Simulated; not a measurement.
# CsCd4As3, PBEsol: a self-consistent calculation at fixed positions

Program: an electronic-structure code (development build), plane waves with its own PAW datasets. The cell is strained, with displaced atoms. It was generated, and needn't be a real material.

## Input

Lengths are in Å, energies in eV and positions fractional. Keys for the starting density, mixing and convergence are left out.

```yaml
crystal:
  lattice:
    - [4.488382, -0.014153, 0.007698]
    - [-0.014153, 4.476415, -0.016957]
    - [0.018456, -0.040656, 10.697347]
  atoms:
    - { symbol: Cs, position: [0.992642, 0.992995, 0.505521] }
    - { symbol: Cd, position: [0.010295, 0.501141, 0.163994] }
    - { symbol: Cd, position: [0.485977, 0.982362, 0.167256] }
    - { symbol: Cd, position: [0.019289, 0.515683, 0.839555] }
    - { symbol: Cd, position: [0.486533, 0.981916, 0.838181] }
    - { symbol: As, position: [0.480682, 0.487998, 0.300216] }
    - { symbol: As, position: [0.505821, 0.497614, 0.6992] }
    - { symbol: As, position: [0.008827, 0.003538, 0.996871] }
kpoints:
  mp_grid: { grid: [4, 4, 2], shift: [0.5, 0.0, 0.5] }
magnetization:
  spin_polarized: false
scf:
  occupations: { method: fermi_dirac }
  lower_state_search: "off"
hamiltonian:
  pseudopotentials: { kind: paw }
  xc: pbesol
basis:
  ecutwfc: 420
```

## Result

- Free energy: -52762.8413 eV per cell, -6595.3552 eV per atom (its zero depends on the PAW datasets)
- Energy extrapolated to zero smearing: -52762.8377 eV per cell
- Valence electrons: 134
- k-points at the start of the run: 16
- Spin: not polarised

Electrons near each atom are the smooth valence density's integral over a sphere (radii in Å: Cs 1.40, Cd 1.40, As 1.40). The spheres may overlap, only waves up to 11 Å⁻¹ are summed, and the values aren't ionic charges.

| Atom | Electrons |
|---|---|
| Cs 1 | 6.68 |
| Cd 2 | 18.77 |
| Cd 3 | 18.77 |
| Cd 4 | 18.78 |
| Cd 5 | 18.78 |
| As 6 | 14.07 |
| As 7 | 14.04 |
| As 8 | 14.09 |

Long-wave Fourier components of the smooth valence density, as its integral over the cell times exp(-iG·r), in electrons:

| h k l | d, Å | Re | Im |
|---|---|---|---|
| 0 0 1 | 10.697 | 37.2 | 0.00 |
| 0 0 2 | 5.348 | -34.1 | 0.92 |
| 1 0 0 | 4.488 | -7.19 | -7.38 |
| 0 1 0 | 4.476 | -7.35 | 4.25 |
| 1 0 1 | 4.144 | 13.9 | -3.19 |
| 0 1 -1 | 4.141 | 16.1 | 2.22 |
| 1 0 -1 | 4.134 | 16.1 | -3.89 |
| 0 1 1 | 4.118 | 12.2 | 2.92 |
| 0 0 3 | 3.566 | -34.0 | 3.69 |
| 0 1 -2 | 3.446 | 32.6 | -1.99 |
| 1 0 2 | 3.444 | 34.9 | 2.75 |
| 1 0 -2 | 3.432 | 31.2 | 2.69 |
| 0 1 2 | 3.420 | 30.7 | -1.01 |
| 1 -1 0 | 3.179 | -21.0 | 1.44 |

This state isn't known to be the ground state.
